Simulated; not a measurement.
# Cu2Se4, a composed functional: a self-consistent calculation at fixed positions

Program: an electronic-structure code (development build), plane waves with its own PAW datasets. The cell is strained, with displaced atoms. It was generated, and needn't be a real material.

## Input

Lengths are in Å, energies in eV and positions fractional. Keys for the starting density, mixing and convergence are left out.

```yaml
crystal:
  lattice:
    - [5.055503, 0.047882, -0.017249]
    - [0.059142, 6.241832, -0.017006]
    - [-0.012889, -0.010288, 3.75848]
  atoms:
    - { symbol: Cu, position: [0.932737, 0.013486, 0.983818] }
    - { symbol: Cu, position: [0.488485, 0.508328, 0.531795] }
    - { symbol: Se, position: [0.164302, 0.426564, 0.98004] }
    - { symbol: Se, position: [0.863759, 0.589077, 0.963312] }
    - { symbol: Se, position: [0.688392, 0.104474, 0.609343] }
    - { symbol: Se, position: [0.346527, 0.885064, 0.536483] }
kpoints:
  mp_grid: { grid: [4, 3, 5], shift: [0.0, 0.0, 0.0] }
magnetization:
  spin_polarized: false
scf:
  occupations: { method: methfessel_paxton, width: 0.1755 }
  lower_state_search: "off"
hamiltonian:
  pseudopotentials: { kind: paw }
  xc: { exchange: r2scan, correlation: pbesol }
basis:
  ecutwfc: 500
```

## Result

- Free energy: -35203.7426 eV per cell, -5867.2904 eV per atom (its zero depends on the PAW datasets)
- Energy extrapolated to zero smearing: -35203.7406 eV per cell
- Valence electrons: 102
- k-points at the start of the run: 31
- Spin: not polarised

Electrons near each atom are the smooth valence density's integral over a sphere (radii in Å: Cu 1.40, Se 1.40). The spheres may overlap, only waves up to 11 Å⁻¹ are summed, and the values aren't ionic charges.

| Atom | Electrons |
|---|---|
| Cu 1 | 18.91 |
| Cu 2 | 18.46 |
| Se 3 | 16.10 |
| Se 4 | 16.10 |
| Se 5 | 15.66 |
| Se 6 | 15.12 |

Long-wave Fourier components of the smooth valence density, as its integral over the cell times exp(-iG·r), in electrons:

| h k l | d, Å | Re | Im |
|---|---|---|---|
| 0 1 0 | 6.241 | -2.86 | 1.41 |
| 1 0 0 | 5.055 | 1.49 | 5.78 |
| 1 1 0 | 3.965 | 13.6 | 8.37 |
| 1 -1 0 | 3.892 | 4.17 | 13.2 |
| 0 0 1 | 3.758 | 2.97 | 19.7 |
| 0 1 -1 | 3.227 | -7.00 | -5.85 |
| 0 1 1 | 3.212 | -3.16 | -0.40 |
| 0 2 0 | 3.120 | 45.1 | -4.93 |
| 1 0 -1 | 3.026 | 54.8 | 9.85 |
| 1 0 1 | 3.006 | 43.7 | 3.49 |
| 1 1 -1 | 2.740 | -17.4 | 6.29 |
| 1 1 1 | 2.716 | -26.3 | 12.0 |
| 1 -1 -1 | 2.706 | 15.1 | 7.88 |
| 1 -1 1 | 2.701 | 9.74 | -0.41 |

This state isn't known to be the ground state.
